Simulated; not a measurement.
# Zr2Te2B2, LDA with spin-orbit coupling: a self-consistent calculation at fixed positions

Program: an electronic-structure code (development build), plane waves with its own PAW datasets. The cell is a known structure type with other elements put in, then strained and with its atoms displaced. It was generated, and needn't be a real material.

## Input

Lengths are in Å, energies in eV and positions fractional. Keys for the starting density, mixing and convergence are left out.

```yaml
crystal:
  lattice:
    - [3.515139, -0.02945, -0.110239]
    - [-0.02945, 3.51676, -0.085246]
    - [-0.283483, -0.219214, 9.332628]
  atoms:
    - { symbol: Zr, position: [0.255887, 0.255095, 0.735163] }
    - { symbol: Zr, position: [0.757173, 0.76302, 0.285753] }
    - { symbol: Te, position: [0.30354, 0.285112, 0.140307] }
    - { symbol: Te, position: [0.736518, 0.734029, 0.903412] }
    - { symbol: B, position: [0.793759, 0.289992, 0.497468] }
    - { symbol: B, position: [0.251964, 0.770423, 0.496554] }
kpoints:
  mp_grid: { grid: [5, 5, 2], shift: [0.5, 0.5, 0.0] }
magnetization:
  noncollinear: true
  spin_orbit: true
scf:
  occupations: { method: fermi_dirac, width: 0.0105 }
hamiltonian:
  pseudopotentials: { kind: paw_fr }
  xc: lda
basis:
  ecutwfc: 420
```

## Result

- Free energy: -22114.6330 eV per cell, -3685.7722 eV per atom (its zero depends on the PAW datasets)
- Energy extrapolated to zero smearing: -22114.6321 eV per cell
- Valence electrons: 62
- k-points at the start of the run: 26
- Spin: spinor wavefunctions, with every site's spin moment under 0.01 μB

Electrons near each atom are the smooth valence density's integral over a sphere (radii in Å: Zr 1.40, Te 1.40, B 1.15). The spheres may overlap, only waves up to 11 Å⁻¹ are summed, and the values aren't ionic charges.

| Atom | Electrons |
|---|---|
| Zr 1 | 9.97 |
| Zr 2 | 10.20 |
| Te 3 | 14.42 |
| Te 4 | 14.31 |
| B 5 | 2.28 |
| B 6 | 2.28 |

Long-wave Fourier components of the smooth valence density, as its integral over the cell times exp(-iG·r), in electrons:

| h k l | d, Å | Re | Im |
|---|---|---|---|
| 0 0 1 | 9.311 | 12.8 | -2.91 |
| 0 0 2 | 4.655 | -10.1 | 1.79 |
| 0 1 0 | 3.513 | -3.30 | 0.28 |
| 1 0 0 | 3.510 | -3.96 | 0.55 |
| 1 0 -1 | 3.354 | -3.03 | -0.18 |
| 0 1 -1 | 3.341 | -1.61 | 0.70 |
| 0 1 1 | 3.236 | -2.84 | 1.51 |
| 1 0 1 | 3.219 | -3.74 | 2.95 |
| 0 0 3 | 3.104 | -7.98 | 3.55 |
| 1 0 -2 | 2.890 | 21.1 | 2.83 |
| 0 1 -2 | 2.872 | 20.3 | 4.01 |
| 0 1 2 | 2.741 | -19.9 | 6.29 |
| 1 0 2 | 2.722 | -18.5 | 7.13 |
| 1 -1 0 | 2.507 | 23.2 | -0.97 |

This state isn't known to be the ground state.
